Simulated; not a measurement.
# Ho4In2Ge4, r2SCAN: a self-consistent calculation at fixed positions

Program: an electronic-structure code (development build), plane waves with its own PAW datasets. The cell matches entry 4000653 of the Crystallography Open Database, at 1.001 times its volume per atom.

## Input

Lengths are in Å, energies in eV and positions fractional. Keys for the starting density, mixing and convergence are left out.

```yaml
crystal:
  lattice:
    - [7.248538, 0.0, 0.0]
    - [0.0, 7.248538, 0.0]
    - [0.0, 0.0, 4.155727]
  atoms:
    - { symbol: Ho, position: [0.17773, 0.67773, 0.5] }
    - { symbol: Ho, position: [0.32227, 0.17773, 0.5] }
    - { symbol: Ho, position: [0.82227, 0.32227, 0.5] }
    - { symbol: Ho, position: [0.67773, 0.82227, 0.5] }
    - { symbol: In, position: [0.0, 0.0, 0.0] }
    - { symbol: In, position: [0.5, 0.5, 0.0] }
    - { symbol: Ge, position: [0.37749, 0.87749, 0.0] }
    - { symbol: Ge, position: [0.12251, 0.37749, 0.0] }
    - { symbol: Ge, position: [0.62251, 0.12251, 0.0] }
    - { symbol: Ge, position: [0.87749, 0.62251, 0.0] }
kpoints:
  mp_grid: { grid: [3, 3, 4], shift: [0.5, 0.5, 0.0] }
magnetization:
  spin_polarized: false
scf:
  occupations: { method: cold, width: 0.2141 }
hamiltonian:
  pseudopotentials: { kind: paw }
  xc: r2scan
basis:
  ecutwfc: 500
```

## Result

- Free energy: -73754.0418 eV per cell, -7375.4042 eV per atom (its zero depends on the PAW datasets)
- Energy extrapolated to zero smearing: -73753.8282 eV per cell
- Valence electrons: 166
- k-points at the start of the run: 19 (the crystal's symmetry wasn't imposed)
- Spin: not polarised

Electrons near each atom are the smooth valence density's integral over a sphere (radii in Å: Ho 1.40, In 1.40, Ge 1.40). The spheres may overlap, only waves up to 11 Å⁻¹ are summed, and the values aren't ionic charges.

| Atom | Electrons |
|---|---|
| Ho 1 | 18.96 |
| Ho 2 | 18.96 |
| Ho 3 | 18.96 |
| Ho 4 | 18.96 |
| In 5 | 11.44 |
| In 6 | 11.44 |
| Ge 7 | 13.17 |
| Ge 8 | 13.17 |
| Ge 9 | 13.17 |
| Ge 10 | 13.17 |

Long-wave Fourier components of the smooth valence density, as its integral over the cell times exp(-iG·r), in electrons:

| h k l | d, Å | Re | Im |
|---|---|---|---|
| 1 1 0 | 5.125 | -17.5 | 0.00 |
| 1 -1 0 | 5.125 | -17.5 | 0.00 |
| 0 0 1 | 4.156 | -0.65 | 0.00 |
| 0 2 0 | 3.624 | -18.5 | 0.00 |
| 2 0 0 | 3.624 | -18.5 | 0.00 |
| 1 2 0 | 3.242 | -11.9 | 0.00 |
| 1 -2 0 | 3.242 | 11.9 | 0.00 |
| 2 1 0 | 3.242 | 11.9 | 0.00 |
| 2 -1 0 | 3.242 | -11.9 | 0.00 |
| 1 1 1 | 3.228 | 6.15 | 0.00 |
| 1 1 -1 | 3.228 | 6.15 | 0.00 |
| 1 -1 1 | 3.228 | 6.15 | 0.00 |
| 1 -1 -1 | 3.228 | 6.15 | 0.00 |
| 0 2 1 | 2.731 | 46.0 | 0.00 |

This state isn't known to be the ground state.
